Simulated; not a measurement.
# Ni5Zr, a composed functional: a self-consistent calculation at fixed positions

Program: an electronic-structure code (development build), plane waves with its own PAW datasets. The cell matches entry 1537813 of the Crystallography Open Database, at 1.044 times its volume per atom.

## Input

Lengths are in Å, energies in eV and positions fractional. Keys for the starting density, mixing and convergence are left out.

```yaml
crystal:
  lattice:
    - [0.0, 3.40273877, 3.40273877]
    - [3.40273877, 0.0, 3.40273877]
    - [3.40273877, 3.40273877, 0.0]
  atoms:
    - { symbol: Ni, position: [0.25, 0.25, 0.25] }
    - { symbol: Zr, position: [0.0, 0.0, 0.0] }
    - { symbol: Ni, position: [0.625, 0.625, 0.625] }
    - { symbol: Ni, position: [0.125, 0.625, 0.625] }
    - { symbol: Ni, position: [0.625, 0.625, 0.125] }
    - { symbol: Ni, position: [0.625, 0.125, 0.625] }
kpoints:
  mp_grid: { grid: [5, 5, 5], shift: [0.0, 0.0, 0.0] }
magnetization:
  spin_polarized: false
scf:
  occupations: { method: fermi_dirac }
  lower_state_search: "off"
hamiltonian:
  pseudopotentials: { kind: paw }
  xc:
    exchange: { pbe: { weight: 1.0, kappa: 0.631, mu: 0.2645 } }
    correlation: pbe
basis:
  ecutwfc: 420
```

## Result

- Free energy: -33477.1262 eV per cell, -5579.5210 eV per atom (its zero depends on the PAW datasets)
- Energy extrapolated to zero smearing: -33476.9869 eV per cell
- Valence electrons: 102
- k-points at the start of the run: 10
- Spin: not polarised

Electrons near each atom are the smooth valence density's integral over a sphere (radii in Å: Ni 1.38, Zr 1.40). The spheres may overlap, only waves up to 11 Å⁻¹ are summed, and the values aren't ionic charges.

| Atom | Electrons |
|---|---|
| Ni 1 | 17.50 |
| Zr 2 | 10.02 |
| Ni 3 | 17.97 |
| Ni 4 | 17.97 |
| Ni 5 | 17.97 |
| Ni 6 | 17.97 |

Long-wave Fourier components of the smooth valence density, as its integral over the cell times exp(-iG·r), in electrons:

| h k l | d, Å | Re | Im |
|---|---|---|---|
| 0 1 0 | 3.929 | -13.8 | 6.27 |
| 1 0 0 | 3.929 | -13.8 | 6.27 |
| 0 0 1 | 3.929 | -13.8 | 6.27 |
| 1 1 1 | 3.929 | -13.8 | -6.27 |
| 0 1 1 | 3.403 | -7.68 | 0.00 |
| 1 0 1 | 3.403 | -7.68 | 0.00 |
| 1 1 0 | 3.403 | -7.68 | 0.00 |
| 1 -1 0 | 2.406 | 16.3 | 0.00 |
| 0 1 -1 | 2.406 | 16.3 | 0.00 |
| 1 0 -1 | 2.406 | 16.3 | 0.00 |
| 1 2 1 | 2.406 | 16.3 | 0.00 |
| 2 1 1 | 2.406 | 16.3 | 0.00 |
| 1 1 2 | 2.406 | 16.3 | 0.00 |
| 0 2 1 | 2.052 | 18.4 | 25.8 |

This state isn't known to be the ground state.
